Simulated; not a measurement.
# As4F6, a composed functional: a self-consistent calculation at fixed positions

Program: an electronic-structure code (development build), plane waves with its own PAW datasets. The cell is a slab in vacuum. It was generated, and needn't be a real material.

## Input

Lengths are in Å, energies in eV and positions fractional. Keys for the starting density, mixing and convergence are left out.

```yaml
crystal:
  lattice:
    - [6.140088, 0.0, 0.0]
    - [-0.942413, -2.982675, 0.0]
    - [0.0, 0.0, 23.93617919]
  atoms:
    - { symbol: As, position: [0.489494, 0.278125, 0.5509921] }
    - { symbol: As, position: [0.729626, 0.88018, 0.64488902] }
    - { symbol: As, position: [0.281925, 0.633203, 0.44871838] }
    - { symbol: As, position: [0.801376, 0.383948, 0.40776784] }
    - { symbol: F, position: [0.131719, 0.068393, 0.50249678] }
    - { symbol: F, position: [0.951883, 0.961365, 0.35511098] }
    - { symbol: F, position: [0.611277, 0.832116, 0.48481042] }
    - { symbol: F, position: [0.457601, 0.237997, 0.37214814] }
    - { symbol: F, position: [0.865536, 0.433502, 0.58600141] }
    - { symbol: F, position: [0.366184, 0.700689, 0.60790677] }
kpoints:
  mp_grid: { grid: [3, 6, 1], shift: [0.0, 0.5, 0.0] }
magnetization:
  spin_polarized: false
scf:
  occupations: { method: fermi_dirac }
  lower_state_search: "off"
hamiltonian:
  pseudopotentials: { kind: paw }
  xc: { exchange: r2scan, correlation: pbesol }
efield:
  axis: 3
  dipole_correction: true
  amplitude: 0.299
basis:
  ecutwfc: 500
```

## Result

- Free energy: -24335.6011 eV per cell, -2433.5601 eV per atom (its zero depends on the PAW datasets)
- Energy extrapolated to zero smearing: -24335.5081 eV per cell
- Valence electrons: 102
- k-points at the start of the run: 9
- Spin: not polarised

Electrons near each atom are the smooth valence density's integral over a sphere (radii in Å: As 1.40, F 0.96). The spheres may overlap, only waves up to 11 Å⁻¹ are summed, and the values aren't ionic charges.

| Atom | Electrons |
|---|---|
| As 1 | 13.53 |
| As 2 | 13.52 |
| As 3 | 13.58 |
| As 4 | 13.46 |
| F 5 | 6.67 |
| F 6 | 6.64 |
| F 7 | 6.71 |
| F 8 | 6.62 |
| F 9 | 6.66 |
| F 10 | 6.69 |

Long-wave Fourier components of the smooth valence density, as its integral over the cell times exp(-iG·r), in electrons:

| h k l | d, Å | Re | Im |
|---|---|---|---|
| 0 0 1 | 23.936 | -84.2 | 0.37 |
| 0 0 2 | 11.968 | 41.7 | 1.11 |
| 0 0 3 | 7.979 | 0.70 | -4.03 |
| 0 0 4 | 5.984 | -22.4 | 6.04 |
| 1 0 0 | 5.855 | -13.7 | 11.2 |
| 1 0 1 | 5.687 | 7.01 | -12.1 |
| 1 0 -1 | 5.687 | 18.9 | 2.03 |
| 1 0 2 | 5.259 | -3.97 | 1.59 |
| 1 0 -2 | 5.259 | -17.5 | -19.0 |
| 0 0 5 | 4.787 | 19.8 | -5.33 |
| 1 0 3 | 4.720 | 4.92 | 10.9 |
| 1 0 -3 | 4.720 | 9.35 | 28.4 |
| 1 0 4 | 4.185 | -5.58 | -15.4 |
| 1 0 -4 | 4.185 | -0.51 | -25.2 |

This state isn't known to be the ground state.
